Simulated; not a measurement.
# Ni2MnSn, r2SCAN: a self-consistent calculation at fixed positions

Program: an electronic-structure code (development build), plane waves with its own PAW datasets. The cell is a slab in vacuum. It was generated, and needn't be a real material.

## Input

Lengths are in Å, energies in eV and positions fractional. Keys for the starting density, mixing and convergence are left out.

```yaml
crystal:
  lattice:
    - [4.09272, 0.0, 0.0]
    - [2.105199, -3.78565, 0.0]
    - [0.0, 0.0, 19.68098154]
  atoms:
    - { symbol: Ni, position: [0.299066, 0.276243, 0.43188903], spin: 2.0 }
    - { symbol: Ni, position: [0.006362, 0.935379, 0.52168133], spin: 2.0 }
    - { symbol: Mn, position: [0.270016, 0.273913, 0.56811097], spin: 4.5 }
    - { symbol: Sn, position: [0.658616, 0.594556, 0.48090172] }
kpoints:
  mp_grid: { grid: [5, 5, 1], shift: [0.5, 0.0, 0.0] }
magnetization:
  spin_polarized: true
scf:
  occupations: { method: fermi_dirac }
hamiltonian:
  pseudopotentials: { kind: paw }
  xc: r2scan
efield:
  axis: 3
  dipole_correction: true
basis:
  ecutwfc: 500
```

## Result

- Free energy: -21630.3583 eV per cell, -5407.5896 eV per atom (its zero depends on the PAW datasets)
- Energy extrapolated to zero smearing: -21630.3162 eV per cell
- Valence electrons: 65
- k-points at the start of the run: 13
- Spin: collinear
- Total spin moment of the cell: about 4.8 μB

Electrons near each atom are the smooth valence density's integral over a sphere (radii in Å: Ni 1.38, Mn 1.40, Sn 1.40). The spheres may overlap, only waves up to 11 Å⁻¹ are summed, and the values aren't ionic charges. The spin moments are the program's own, from other spheres that don't overlap.

| Atom | Electrons | Spin moment, μB |
|---|---|---|
| Ni 1 | 17.36 | 0.29 |
| Ni 2 | 17.71 | 0.27 |
| Mn 3 | 13.94 | 4.03 |
| Sn 4 | 12.47 | -0.02 |

Long-wave Fourier components of the smooth valence density, as its integral over the cell times exp(-iG·r), in electrons:

| h k l | d, Å | Re | Im |
|---|---|---|---|
| 0 0 1 | 19.681 | -61.2 | -0.49 |
| 0 0 2 | 9.841 | 50.5 | 0.77 |
| 0 0 3 | 6.560 | -35.7 | -0.65 |
| 0 0 4 | 4.920 | 19.7 | 0.01 |
| 0 0 5 | 3.936 | -5.52 | 1.17 |
| 0 1 0 | 3.786 | 1.61 | -14.7 |
| 0 1 1 | 3.717 | -3.47 | 15.6 |
| 0 1 -1 | 3.717 | -0.39 | 9.33 |
| 1 1 0 | 3.624 | -10.3 | 5.62 |
| 1 0 0 | 3.577 | 3.89 | -17.9 |
| 1 1 1 | 3.564 | 7.92 | -1.97 |
| 1 1 -1 | 3.564 | 8.60 | -7.61 |
| 0 1 2 | 3.533 | 5.65 | -12.2 |
| 0 1 -2 | 3.533 | -0.02 | -0.18 |

This state isn't known to be the ground state.
